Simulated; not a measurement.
# S4Zr2Cu, r2SCAN: a self-consistent calculation at fixed positions

Program: an electronic-structure code (development build), plane waves with its own PAW datasets. The cell is a known structure type with other elements put in, then strained and with its atoms displaced. It was generated, and needn't be a real material.

## Input

Lengths are in Å, energies in eV and positions fractional. Keys for the starting density, mixing and convergence are left out.

```yaml
crystal:
  lattice:
    - [-0.038094, 3.933656, -0.026719]
    - [4.133087, -0.038094, -0.126204]
    - [2.2412, 1.98879, -6.488966]
  atoms:
    - { symbol: S, position: [0.979641, 0.502503, 0.004175] }
    - { symbol: S, position: [0.492704, 0.02499, 0.994671] }
    - { symbol: Zr, position: [0.372672, 0.348586, 0.284879] }
    - { symbol: Zr, position: [0.652116, 0.668855, 0.699332] }
    - { symbol: Cu, position: [0.971777, 0.004935, 0.007755] }
    - { symbol: S, position: [0.155653, 0.196994, 0.679129] }
    - { symbol: S, position: [0.812288, 0.842742, 0.311501] }
kpoints:
  mp_grid: { grid: [5, 5, 3], shift: [0.0, 0.0, 0.0] }
magnetization:
  spin_polarized: true
  magnetic_field: -13.13
scf:
  occupations: { method: fermi_dirac }
hamiltonian:
  pseudopotentials: { kind: paw }
  xc: r2scan
basis:
  ecutwfc: 500
```

## Result

- Free energy: -18644.9382 eV per cell, -2663.5626 eV per atom (its zero depends on the PAW datasets)
- Energy extrapolated to zero smearing: -18644.8679 eV per cell
- Valence electrons: 67
- k-points at the start of the run: 38
- Spin: collinear, with every site's spin moment under 0.01 μB

Electrons near each atom are the smooth valence density's integral over a sphere (radii in Å: S 1.32, Zr 1.40, Cu 1.40). The spheres may overlap, only waves up to 11 Å⁻¹ are summed, and the values aren't ionic charges.

| Atom | Electrons |
|---|---|
| S 1 | 6.07 |
| S 2 | 6.28 |
| Zr 3 | 10.01 |
| Zr 4 | 9.94 |
| Cu 5 | 21.12 |
| S 6 | 5.71 |
| S 7 | 5.94 |

Long-wave Fourier components of the smooth valence density, as its integral over the cell times exp(-iG·r), in electrons:

| h k l | d, Å | Re | Im |
|---|---|---|---|
| 0 0 1 | 6.403 | 18.4 | -1.22 |
| 0 1 1 | 4.000 | 10.6 | -2.03 |
| 0 1 0 | 3.860 | 11.1 | -1.01 |
| 1 0 1 | 3.775 | 11.7 | 2.97 |
| 1 0 0 | 3.745 | 9.54 | 4.19 |
| 0 0 2 | 3.202 | 6.22 | -2.72 |
| 0 1 2 | 3.062 | 19.9 | -1.06 |
| 1 0 2 | 2.913 | 20.1 | 0.45 |
| 0 1 -1 | 2.881 | 19.9 | -0.59 |
| 1 -1 0 | 2.875 | 25.0 | 2.87 |
| 1 0 -1 | 2.872 | 18.9 | 1.85 |
| 1 1 1 | 2.820 | 24.8 | 0.48 |
| 1 -1 -1 | 2.655 | 6.03 | 2.54 |
| 1 1 2 | 2.631 | 6.27 | 0.66 |

This state isn't known to be the ground state.
